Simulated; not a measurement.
# Ga4Au4Dy4, PBE: a self-consistent calculation at fixed positions

Program: an electronic-structure code (development build), plane waves with its own PAW datasets. The cell is a known structure type with other elements put in, then strained and with its atoms displaced. It was generated, and needn't be a real material.

## Input

Lengths are in Å, energies in eV and positions fractional. Keys for the starting density, mixing and convergence are left out.

```yaml
crystal:
  lattice:
    - [7.389255, -0.024034, -0.004983]
    - [-0.01499, 4.605104, -0.017308]
    - [-0.005292, -0.029467, 7.960073]
  atoms:
    - { symbol: Ga, position: [0.185, 0.264759, 0.0733] }
    - { symbol: Ga, position: [0.322837, 0.786877, 0.598327] }
    - { symbol: Ga, position: [0.717816, 0.222931, 0.427734] }
    - { symbol: Ga, position: [0.838552, 0.75216, 0.916299] }
    - { symbol: Au, position: [0.267131, 0.248182, 0.413497] }
    - { symbol: Au, position: [0.19572, 0.76162, 0.897655] }
    - { symbol: Au, position: [0.807289, 0.267292, 0.113911] }
    - { symbol: Au, position: [0.697797, 0.731118, 0.606307] }
    - { symbol: Dy, position: [0.014136, 0.303355, 0.717575] }
    - { symbol: Dy, position: [0.485654, 0.782877, 0.202491] }
    - { symbol: Dy, position: [0.486478, 0.300979, 0.826959] }
    - { symbol: Dy, position: [0.030173, 0.754018, 0.299032] }
kpoints:
  mp_grid: { grid: [3, 4, 3], shift: [0.0, 0.0, 0.0] }
magnetization:
  spin_polarized: false
scf:
  occupations: { method: fermi_dirac }
  lower_state_search: "off"
hamiltonian:
  pseudopotentials: { kind: paw }
  xc: pbe
basis:
  ecutwfc: 420
```

## Result

- Free energy: -110145.3493 eV per cell, -9178.7791 eV per atom (its zero depends on the PAW datasets)
- Energy extrapolated to zero smearing: -110143.7596 eV per cell
- Valence electrons: 208
- k-points at the start of the run: 19
- Spin: not polarised

Electrons near each atom are the smooth valence density's integral over a sphere (radii in Å: Ga 1.40, Au 1.40, Dy 1.40). The spheres may overlap, only waves up to 11 Å⁻¹ are summed, and the values aren't ionic charges.

| Atom | Electrons |
|---|---|
| Ga 1 | 12.09 |
| Ga 2 | 12.05 |
| Ga 3 | 11.94 |
| Ga 4 | 12.01 |
| Au 5 | 17.88 |
| Au 6 | 18.02 |
| Au 7 | 17.88 |
| Au 8 | 17.87 |
| Dy 9 | 17.90 |
| Dy 10 | 17.79 |
| Dy 11 | 17.87 |
| Dy 12 | 17.86 |

Long-wave Fourier components of the smooth valence density, as its integral over the cell times exp(-iG·r), in electrons:

| h k l | d, Å | Re | Im |
|---|---|---|---|
| 0 0 1 | 7.960 | 3.71 | 2.43 |
| 1 0 0 | 7.389 | 7.67 | -9.00 |
| 1 0 -1 | 5.419 | 7.72 | 0.33 |
| 1 0 1 | 5.412 | 9.38 | -3.48 |
| 0 1 0 | 4.605 | -5.33 | 1.18 |
| 0 1 -1 | 3.999 | -4.22 | 9.18 |
| 0 0 2 | 3.980 | -9.70 | 4.07 |
| 0 1 1 | 3.973 | -3.44 | -12.3 |
| 1 -1 0 | 3.920 | -5.77 | 1.01 |
| 1 1 0 | 3.897 | -2.75 | -7.19 |
| 2 0 0 | 3.695 | -16.1 | -2.19 |
| 1 -1 1 | 3.524 | -2.64 | 4.31 |
| 1 1 -1 | 3.510 | 11.6 | 10.5 |
| 1 -1 -1 | 3.509 | -10.2 | -14.1 |

This state isn't known to be the ground state.
